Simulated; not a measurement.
# Mg2Al4Se8, a composed functional: a self-consistent calculation at fixed positions

Program: an electronic-structure code (development build), plane waves with its own PAW datasets. The cell is a known structure type with other elements put in, at an estimated volume. It was generated, and needn't be a real material.

## Input

Lengths are in Å, energies in eV and positions fractional. Keys for the starting density, mixing and convergence are left out.

```yaml
crystal:
  lattice:
    - [0.0, 5.377894, 5.377894]
    - [5.377894, 0.0, 5.377894]
    - [5.377894, 5.377894, 0.0]
  atoms:
    - { symbol: Mg, position: [0.0, 0.0, 0.0] }
    - { symbol: Mg, position: [0.25, 0.25, 0.25] }
    - { symbol: Al, position: [0.625, 0.625, 0.625] }
    - { symbol: Al, position: [0.125, 0.625, 0.625] }
    - { symbol: Al, position: [0.625, 0.625, 0.125] }
    - { symbol: Al, position: [0.625, 0.125, 0.625] }
    - { symbol: Se, position: [0.384, 0.384, 0.384] }
    - { symbol: Se, position: [0.402, 0.866, 0.866] }
    - { symbol: Se, position: [0.384, 0.384, 0.848] }
    - { symbol: Se, position: [0.866, 0.402, 0.866] }
    - { symbol: Se, position: [0.848, 0.384, 0.384] }
    - { symbol: Se, position: [0.866, 0.866, 0.866] }
    - { symbol: Se, position: [0.384, 0.848, 0.384] }
    - { symbol: Se, position: [0.866, 0.866, 0.402] }
kpoints:
  mp_grid: { grid: [3, 3, 3], shift: [0.0, 0.0, 0.0] }
magnetization:
  spin_polarized: false
scf:
  occupations: { method: fermi_dirac }
  lower_state_search: "off"
hamiltonian:
  pseudopotentials: { kind: paw }
  xc: { exchange: r2scan, correlation: pbesol }
basis:
  ecutwfc: 500
```

## Result

- Free energy: -49916.0153 eV per cell, -3565.4297 eV per atom (its zero depends on the PAW datasets)
- Energy extrapolated to zero smearing: -49916.0153 eV per cell
- Valence electrons: 160
- k-points at the start of the run: 4
- Spin: not polarised

Electrons near each atom are the smooth valence density's integral over a sphere (radii in Å: Mg 1.40, Al 1.40, Se 1.40). The spheres may overlap, only waves up to 11 Å⁻¹ are summed, and the values aren't ionic charges.

| Atom | Electrons |
|---|---|
| Mg 1 | 9.09 |
| Mg 2 | 9.09 |
| Al 3 | 2.01 |
| Al 4 | 2.01 |
| Al 5 | 2.01 |
| Al 6 | 2.01 |
| Se 7 | 15.22 |
| Se 8 | 15.22 |
| Se 9 | 15.22 |
| Se 10 | 15.22 |
| Se 11 | 15.22 |
| Se 12 | 15.22 |
| Se 13 | 15.22 |
| Se 14 | 15.22 |

Long-wave Fourier components of the smooth valence density, as the integral over the cell of the density times exp(-iG·r), in electrons:

| h k l | d, Å | Re | Im |
|---|---|---|---|
| 0 0 1 | 6.210 | -0.82 | 0.82 |
| 0 1 0 | 6.210 | -0.82 | 0.82 |
| 1 0 0 | 6.210 | -0.82 | 0.82 |
| 1 1 1 | 6.210 | -0.82 | -0.82 |
| 1 2 1 | 3.803 | 16.7 | 0.00 |
| 2 1 1 | 3.803 | 16.7 | 0.00 |
| 0 1 -1 | 3.803 | 16.7 | 0.00 |
| 1 0 -1 | 3.803 | 16.7 | 0.00 |
| 1 1 2 | 3.803 | 16.7 | 0.00 |
| 1 -1 0 | 3.803 | 16.7 | 0.00 |
| 0 1 2 | 3.243 | 6.28 | 6.28 |
| 0 2 1 | 3.243 | 6.28 | 6.28 |
| 1 0 2 | 3.243 | 6.28 | 6.28 |
| 1 1 -1 | 3.243 | 6.28 | -6.28 |

This state isn't known to be the ground state.
